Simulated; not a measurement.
# Sb3CuHf2, r2SCAN with spin-orbit coupling: a self-consistent calculation at fixed positions

Program: an electronic-structure code (development build), plane waves with its own PAW datasets. The cell matches entry 1526691 of the Crystallography Open Database, at 0.984 times its volume per atom.

## Input

Lengths are in Å, energies in eV and positions fractional. Keys for the starting density, mixing and convergence are left out.

```yaml
crystal:
  lattice:
    - [3.901097, 0.0, 0.0]
    - [0.0, 3.901097, 0.0]
    - [0.0, 0.0, 8.549765]
  atoms:
    - { symbol: Sb, position: [0.5, 0.5, 0.0] }
    - { symbol: Cu, position: [0.0, 0.0, 0.0], spin: 1, spin_axis: [0.0, 0.0, 1.0] }
    - { symbol: Hf, position: [0.0, 0.5, 0.734] }
    - { symbol: Hf, position: [0.5, 0.0, 0.266] }
    - { symbol: Sb, position: [0.0, 0.5, 0.382] }
    - { symbol: Sb, position: [0.5, 0.0, 0.618] }
kpoints:
  mp_grid: { grid: [5, 5, 2], shift: [0.5, 0.5, 0.5] }
magnetization:
  noncollinear: true
  spin_orbit: true
scf:
  occupations: { method: fermi_dirac }
hamiltonian:
  pseudopotentials: { kind: paw_fr }
  xc: r2scan
basis:
  ecutwfc: 500
```

## Result

- Free energy: -57512.0062 eV per cell, -9585.3344 eV per atom (its zero depends on the PAW datasets)
- Energy extrapolated to zero smearing: -57511.9603 eV per cell
- Valence electrons: 116
- k-points at the start of the run: 9
- Spin: spinor wavefunctions, with every site's spin moment under 0.01 μB

Electrons near each atom are the smooth valence density's integral over a sphere (radii in Å: Sb 1.40, Cu 1.40, Hf 1.40). The spheres may overlap, only waves up to 11 Å⁻¹ are summed, and the values aren't ionic charges.

| Atom | Electrons |
|---|---|
| Sb 1 | 13.26 |
| Cu 2 | 18.52 |
| Hf 3 | 23.92 |
| Hf 4 | 23.92 |
| Sb 5 | 13.31 |
| Sb 6 | 13.31 |

Long-wave Fourier components of the smooth valence density, as its integral over the cell times exp(-iG·r), in electrons:

| h k l | d, Å | Re | Im |
|---|---|---|---|
| 0 0 1 | 8.550 | 6.77 | 0.00 |
| 0 0 2 | 4.275 | -11.2 | 0.00 |
| 0 1 0 | 3.901 | 5.32 | 0.00 |
| 1 0 0 | 3.901 | 5.32 | 0.00 |
| 0 1 1 | 3.549 | 5.49 | -24.4 |
| 0 1 -1 | 3.549 | 5.49 | 24.4 |
| 1 0 1 | 3.549 | 5.49 | 24.4 |
| 1 0 -1 | 3.549 | 5.49 | -24.4 |
| 0 1 2 | 2.882 | 5.74 | -10.4 |
| 0 1 -2 | 2.882 | 5.74 | 10.4 |
| 1 0 2 | 2.882 | 5.74 | 10.4 |
| 1 0 -2 | 2.882 | 5.74 | -10.4 |
| 0 0 3 | 2.850 | 43.1 | 0.00 |
| 1 1 0 | 2.759 | -26.9 | 0.00 |

This state isn't known to be the ground state.
